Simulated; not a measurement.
# Pb2O7N2F2, r2SCAN: a self-consistent calculation at fixed positions

Program: an electronic-structure code (development build), plane waves with its own PAW datasets. The cell is a slab in vacuum. It was generated, and needn't be a real material.

## Input

Lengths are in Å, energies in eV and positions fractional. Keys for the starting density, mixing and convergence are left out.

```yaml
crystal:
  lattice:
    - [7.059845, 0.0, 0.0]
    - [-1.185257, 7.65399, 0.0]
    - [0.0, 0.0, 19.86627364]
  atoms:
    - { symbol: Pb, position: [0.427711, 0.125532, 0.57213919] }
    - { symbol: Pb, position: [0.317399, 0.662297, 0.53132796] }
    - { symbol: O, position: [0.773193, 0.153083, 0.51757201] }
    - { symbol: O, position: [0.664795, 0.722559, 0.47966563] }
    - { symbol: O, position: [0.378679, 0.349182, 0.44875745] }
    - { symbol: O, position: [0.88669, 0.574851, 0.4858267] }
    - { symbol: O, position: [0.061998, 0.266705, 0.54707472] }
    - { symbol: O, position: [0.66005, 0.513104, 0.55932076] }
    - { symbol: "N", position: [0.902176, 0.219535, 0.56468275] }
    - { symbol: "N", position: [0.739831, 0.604044, 0.50705042] }
    - { symbol: F, position: [0.136756, 0.890036, 0.55725384] }
    - { symbol: F, position: [0.406711, 0.967841, 0.47081425] }
    - { symbol: O, position: [0.044058, 0.001078, 0.42786081] }
kpoints:
  mp_grid: { grid: [3, 3, 1], shift: [0.0, 0.0, 0.0] }
magnetization:
  spin_polarized: false
scf:
  occupations: { method: cold, width: 0.0326 }
  lower_state_search: "off"
hamiltonian:
  pseudopotentials: { kind: paw }
  xc: r2scan
efield:
  axis: 3
  dipole_correction: true
basis:
  ecutwfc: 500
```

## Result

- Free energy: -30185.2346 eV per cell, -2321.9411 eV per atom (its zero depends on the PAW datasets)
- Energy extrapolated to zero smearing: -30185.2320 eV per cell
- Valence electrons: 94
- k-points at the start of the run: 5
- Spin: not polarised

Electrons near each atom are the smooth valence density's integral over a sphere (radii in Å: Pb 1.40, O 0.95, N 1.02, F 0.96). The spheres may overlap, only waves up to 11 Å⁻¹ are summed, and the values aren't ionic charges.

| Atom | Electrons |
|---|---|
| Pb 1 | 11.66 |
| Pb 2 | 11.64 |
| O 3 | 5.68 |
| O 4 | 5.95 |
| O 5 | 5.16 |
| O 6 | 6.13 |
| O 7 | 6.02 |
| O 8 | 5.83 |
| N 9 | 5.88 |
| N 10 | 6.81 |
| F 11 | 6.65 |
| F 12 | 6.61 |
| O 13 | 5.03 |

Long-wave Fourier components of the smooth valence density, as its integral over the cell times exp(-iG·r), in electrons:

| h k l | d, Å | Re | Im |
|---|---|---|---|
| 0 0 1 | 19.866 | -88.6 | 10.5 |
| 0 0 2 | 9.933 | 74.0 | -18.6 |
| 0 1 0 | 7.654 | 4.71 | -0.71 |
| 0 1 -1 | 7.142 | -6.96 | -0.91 |
| 1 0 0 | 6.977 | -7.60 | -6.39 |
| 0 0 3 | 6.622 | -53.5 | 22.7 |
| 1 0 1 | 6.583 | 8.62 | 3.35 |
| 1 0 -1 | 6.583 | 5.68 | 7.36 |
| 0 1 2 | 6.063 | -5.76 | 2.95 |
| 0 1 -2 | 6.063 | 6.19 | 4.12 |
| 1 0 2 | 5.709 | -8.65 | 0.40 |
| 1 0 -2 | 5.709 | -3.31 | -5.47 |
| 1 -1 0 | 5.600 | -0.02 | -10.9 |
| 1 -1 1 | 5.390 | 2.28 | 4.17 |

This state isn't known to be the ground state.
